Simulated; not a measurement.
# SmNi5, HSE06: a self-consistent calculation at fixed positions

Program: an electronic-structure code (development build), plane waves with its own PAW datasets. The cell is a known structure type with other elements put in, at an estimated volume. It was generated, and needn't be a real material.

## Input

Lengths are in Å, energies in eV and positions fractional. Keys for the starting density, mixing and convergence are left out.

```yaml
crystal:
  lattice:
    - [5.03206, 0.0, 0.0]
    - [-2.51603, 4.357893, 0.0]
    - [0.0, 0.0, 3.987822]
  atoms:
    - { symbol: Sm, position: [0.0, 0.0, 0.0] }
    - { symbol: Ni, position: [0.3333, 0.6667, 0.0] }
    - { symbol: Ni, position: [0.6666, 0.3333, 0.0] }
    - { symbol: Ni, position: [0.5, 0.0, 0.5] }
    - { symbol: Ni, position: [0.5, 0.5, 0.5] }
    - { symbol: Ni, position: [0.0, 0.5, 0.5] }
kpoints:
  mp_grid: { grid: [3, 3, 3], shift: [0, 0, 0] }
magnetization:
  spin_polarized: false
scf:
  occupations: { method: fermi_dirac, width: 0.0732 }
hamiltonian:
  pseudopotentials: { kind: paw }
  xc: hse06
basis:
  ecutwfc: 420
```

## Result

The hybrid ran on the mesh above. Its free energy and density were then corrected to a 4×4×5 mesh, by adding the change that a PBE run showed between the two meshes.

- Free energy: -37429.1898 eV per cell, -6238.1983 eV per atom (its zero depends on the PAW datasets)
- Valence electrons: 106
- Spin: not polarised

Electrons near each atom are the smooth valence density's integral over a sphere (radii in Å: Sm 1.40, Ni 1.38). The spheres may overlap, only waves up to 11 Å⁻¹ are summed, and the values aren't ionic charges.

| Atom | Electrons |
|---|---|
| Sm 1 | 13.73 |
| Ni 2 | 17.87 |
| Ni 3 | 17.87 |
| Ni 4 | 17.85 |
| Ni 5 | 17.84 |
| Ni 6 | 17.84 |

Long-wave Fourier components of the smooth valence density, as its integral over the cell times exp(-iG·r), in electrons:

| h k l | d, Å | Re | Im |
|---|---|---|---|
| 0 1 0 | 4.358 | -19.8 | 0.00 |
| 1 0 0 | 4.358 | -19.9 | 0.00 |
| 1 -1 0 | 4.358 | -19.9 | 0.00 |
| 0 0 1 | 3.988 | -4.31 | 0.00 |
| 0 1 1 | 2.942 | 8.51 | 0.00 |
| 0 1 -1 | 2.942 | 8.49 | 0.00 |
| 1 0 1 | 2.942 | 8.50 | 0.00 |
| 1 0 -1 | 2.942 | 8.52 | 0.00 |
| 1 -1 1 | 2.942 | 8.52 | 0.00 |
| 1 -1 -1 | 2.942 | 8.50 | 0.00 |
| 1 1 0 | 2.516 | 19.5 | 0.01 |
| 1 -2 0 | 2.516 | 19.5 | 0.01 |
| 2 -1 0 | 2.516 | 19.5 | 0.02 |
| 0 2 0 | 2.179 | 28.3 | 0.00 |

This state isn't known to be the ground state.
